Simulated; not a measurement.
# La2Fe2O6, r2SCAN: a self-consistent calculation at fixed positions

Program: an electronic-structure code (development build), plane waves with its own PAW datasets. The cell matches entry 1561808 of the Crystallography Open Database, at 0.996 times its volume per atom.

## Input

Lengths are in Å, energies in eV and positions fractional. Keys for the starting density, mixing and convergence are left out.

```yaml
crystal:
  lattice:
    - [2.81050965, 1.622647, 4.55470014]
    - [-2.81050965, 1.622647, 4.55470014]
    - [0.0, -3.24529401, 4.55470014]
  atoms:
    - { symbol: La, position: [0.25, 0.25, 0.25] }
    - { symbol: La, position: [0.75, 0.75, 0.75] }
    - { symbol: Fe, position: [0.0, 0.0, 0.0] }
    - { symbol: Fe, position: [0.5, 0.5, 0.5] }
    - { symbol: O, position: [0.30786, 0.19204, 0.75] }
    - { symbol: O, position: [0.75, 0.30786, 0.19204] }
    - { symbol: O, position: [0.19204, 0.75, 0.30786] }
    - { symbol: O, position: [0.69214, 0.80796, 0.25] }
    - { symbol: O, position: [0.25, 0.69214, 0.80796] }
    - { symbol: O, position: [0.80796, 0.25, 0.69214] }
kpoints:
  mp_grid: { grid: [4, 4, 4], shift: [0.0, 0.0, 0.0] }
magnetization:
  spin_polarized: true
scf:
  occupations: { method: cold, width: 0.0198 }
hamiltonian:
  pseudopotentials: { kind: paw }
  xc: r2scan
basis:
  ecutwfc: 500
```

## Result

- Free energy: -24924.7467 eV per cell, -2492.4747 eV per atom (its zero depends on the PAW datasets)
- Energy extrapolated to zero smearing: -24924.7467 eV per cell
- Valence electrons: 90
- k-points at the start of the run: 14
- Spin: collinear
- Total spin moment of the cell: about 0.0 μB

Electrons near each atom are the smooth valence density's integral over a sphere (radii in Å: La 1.40, Fe 1.40, O 0.95). The spheres may overlap, only waves up to 11 Å⁻¹ are summed, and the values aren't ionic charges. The spin moments are the program's own, from other spheres that don't overlap.

| Atom | Electrons | Spin moment, μB |
|---|---|---|
| La 1 | 8.09 | 0.00 |
| La 2 | 8.09 | 0.00 |
| Fe 3 | 15.92 | 3.81 |
| Fe 4 | 15.91 | -3.81 |
| O 5 | 5.73 | 0.00 |
| O 6 | 5.73 | 0.00 |
| O 7 | 5.73 | 0.00 |
| O 8 | 5.73 | 0.00 |
| O 9 | 5.73 | 0.00 |
| O 10 | 5.73 | 0.00 |

Long-wave Fourier components of the smooth valence density, as the integral over the cell of the density times exp(-iG·r), in electrons:

| h k l | d, Å | Re | Im |
|---|---|---|---|
| 1 1 1 | 4.555 | 0.02 | 0.00 |
| 1 1 0 | 3.965 | 22.8 | 0.00 |
| 0 1 1 | 3.965 | 22.8 | 0.00 |
| 1 0 1 | 3.965 | 22.8 | 0.00 |
| 0 1 -1 | 2.811 | 18.9 | 0.00 |
| 1 0 -1 | 2.811 | 18.9 | 0.00 |
| 1 -1 0 | 2.811 | 18.9 | 0.00 |
| 1 1 2 | 2.796 | 21.0 | 0.00 |
| 1 2 1 | 2.796 | 21.0 | 0.00 |
| 2 1 1 | 2.796 | 21.0 | 0.00 |
| 0 1 2 | 2.392 | -10.5 | 0.00 |
| 0 2 1 | 2.392 | 10.5 | 0.00 |
| 1 0 2 | 2.392 | 10.5 | 0.00 |
| 1 2 0 | 2.392 | -10.5 | 0.00 |

This state isn't known to be the ground state.
